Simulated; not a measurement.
# B2La5N6, r2SCAN: a self-consistent calculation at fixed positions

Program: an electronic-structure code (development build), plane waves with its own PAW datasets. The cell matches entry 1510744 of the Crystallography Open Database, at 0.963 times its volume per atom.

## Input

Lengths are in Å, energies in eV and positions fractional. Keys for the starting density, mixing and convergence are left out.

```yaml
crystal:
  lattice:
    - [6.21898197, 1.81971895, 0.0]
    - [6.21898197, -1.81971895, 0.0]
    - [2.48059102, 0.0, -8.63093789]
  atoms:
    - { symbol: B, position: [0.9446, 0.9446, 0.5852] }
    - { symbol: B, position: [0.0554, 0.0554, 0.4148] }
    - { symbol: La, position: [0.37571, 0.37571, 0.3762] }
    - { symbol: La, position: [0.62429, 0.62429, 0.6238] }
    - { symbol: La, position: [0.31041, 0.31041, 0.81454] }
    - { symbol: La, position: [0.68959, 0.68959, 0.18546] }
    - { symbol: "N", position: [0.0262, 0.0262, 0.26] }
    - { symbol: "N", position: [0.9738, 0.9738, 0.74] }
    - { symbol: "N", position: [0.3442, 0.3442, 0.0783] }
    - { symbol: "N", position: [0.6558, 0.6558, 0.9217] }
    - { symbol: La, position: [0.0, 0.0, 0.0] }
    - { symbol: "N", position: [0.1725, 0.1725, 0.4135] }
    - { symbol: "N", position: [0.8275, 0.8275, 0.5865] }
kpoints:
  mp_grid: { grid: [5, 5, 2], shift: [0.0, 0.0, 0.0] }
magnetization:
  spin_polarized: false
scf:
  occupations: { method: fermi_dirac }
  lower_state_search: "off"
hamiltonian:
  pseudopotentials: { kind: paw }
  xc: r2scan
basis:
  ecutwfc: 500
```

## Result

- Free energy: -33965.0723 eV per cell, -2612.6979 eV per atom (its zero depends on the PAW datasets)
- Energy extrapolated to zero smearing: -33965.0537 eV per cell
- Valence electrons: 91
- k-points at the start of the run: 18
- Spin: not polarised

Electrons near each atom are the smooth valence density's integral over a sphere (radii in Å: B 1.15, La 1.40, N 1.02). The spheres may overlap, only waves up to 11 Å⁻¹ are summed, and the values aren't ionic charges.

| Atom | Electrons |
|---|---|
| B 1 | 3.98 |
| B 2 | 3.98 |
| La 3 | 8.31 |
| La 4 | 8.31 |
| La 5 | 8.29 |
| La 6 | 8.29 |
| N 7 | 5.04 |
| N 8 | 5.04 |
| N 9 | 4.79 |
| N 10 | 4.79 |
| La 11 | 8.33 |
| N 12 | 5.11 |
| N 13 | 5.11 |

Long-wave Fourier components of the smooth valence density, as the integral over the cell of the density times exp(-iG·r), in electrons:

| h k l | d, Å | Re | Im |
|---|---|---|---|
| 0 0 1 | 8.631 | -1.43 | 0.00 |
| 1 1 0 | 5.977 | 0.26 | 0.00 |
| 1 1 1 | 5.707 | -2.35 | 0.00 |
| 1 1 -1 | 4.380 | 3.80 | 0.00 |
| 0 0 2 | 4.316 | 0.21 | 0.00 |
| 1 1 2 | 4.073 | -1.30 | 0.00 |
| 0 1 0 | 3.482 | 4.19 | 0.00 |
| 1 0 0 | 3.482 | 4.19 | 0.00 |
| 0 1 1 | 3.323 | -6.59 | 0.00 |
| 1 0 1 | 3.323 | -6.59 | 0.00 |
| 0 1 -1 | 3.142 | 3.09 | 0.00 |
| 1 0 -1 | 3.142 | 3.09 | 0.00 |
| 1 1 -2 | 3.114 | -0.45 | 0.00 |
| 2 2 1 | 3.101 | 10.6 | 0.00 |

This state isn't known to be the ground state.
